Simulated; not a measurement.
# Cl3, PBE: a self-consistent calculation at fixed positions

Program: an electronic-structure code (development build), plane waves with its own PAW datasets. The system is an isolated atom, molecule or cluster in a periodic box.

## Input

Lengths are in Å, energies in eV and positions fractional. Keys for the starting density, mixing and convergence are left out.

```yaml
crystal:
  lattice:
    - [10.842846, 0.0, 0.0]
    - [0.0, 9.488452, 0.0]
    - [0.0, 0.0, 10.76078]
  atoms:
    - { symbol: Cl, position: [0.435646543, 0.551900474, 0.570873951] }
    - { symbol: Cl, position: [0.39212686, 0.448099526, 0.395117359] }
    - { symbol: Cl, position: [0.60787314, 0.52502617, 0.604882641] }
kpoints:
  mp_grid: { grid: [1, 1, 1], shift: [0.0, 0.0, 0.0] }
magnetization:
  spin_polarized: false
scf:
  occupations: { method: gaussian, width: 0.0474 }
  lower_state_search: "off"
hamiltonian:
  pseudopotentials: { kind: paw }
  xc: pbe
total_charge: -1
basis:
  ecutwfc: 420
```

## Result

- Free energy: -3239.7670 eV per cell, -1079.9223 eV per atom (its zero depends on the PAW datasets)
- Energy extrapolated to zero smearing: -3239.7670 eV per cell
- Valence electrons: 22
- k-points at the start of the run: 1
- Spin: not polarised

Electrons near each atom are the smooth valence density's integral over a sphere (radii in Å: Cl 1.28). The spheres may overlap, only waves up to 11 Å⁻¹ are summed, and the values aren't ionic charges.

| Atom | Electrons |
|---|---|
| Cl 1 | 6.50 |
| Cl 2 | 6.27 |
| Cl 3 | 6.41 |

Long-wave Fourier components of the smooth valence density, as its integral over the cell times exp(-iG·r), in electrons:

| h k l | d, Å | Re | Im |
|---|---|---|---|
| 1 0 0 | 10.843 | -17.0 | -2.86 |
| 0 0 1 | 10.761 | -16.9 | 2.69 |
| 0 1 0 | 9.489 | -19.4 | 0.92 |
| 1 0 1 | 7.638 | 9.16 | -0.04 |
| 1 0 -1 | 7.638 | 17.2 | 4.72 |
| 1 1 0 | 7.141 | 13.8 | 1.33 |
| 1 -1 0 | 7.141 | 16.2 | 3.27 |
| 0 1 1 | 7.117 | 12.1 | -3.42 |
| 0 1 -1 | 7.117 | 17.8 | 1.62 |
| 1 1 1 | 5.950 | -5.11 | 1.97 |
| 1 1 -1 | 5.950 | -16.7 | -3.97 |
| 1 -1 1 | 5.950 | -11.1 | -1.38 |
| 1 -1 -1 | 5.950 | -13.9 | -4.26 |
| 2 0 0 | 5.421 | 6.22 | 4.26 |

This state isn't known to be the ground state.
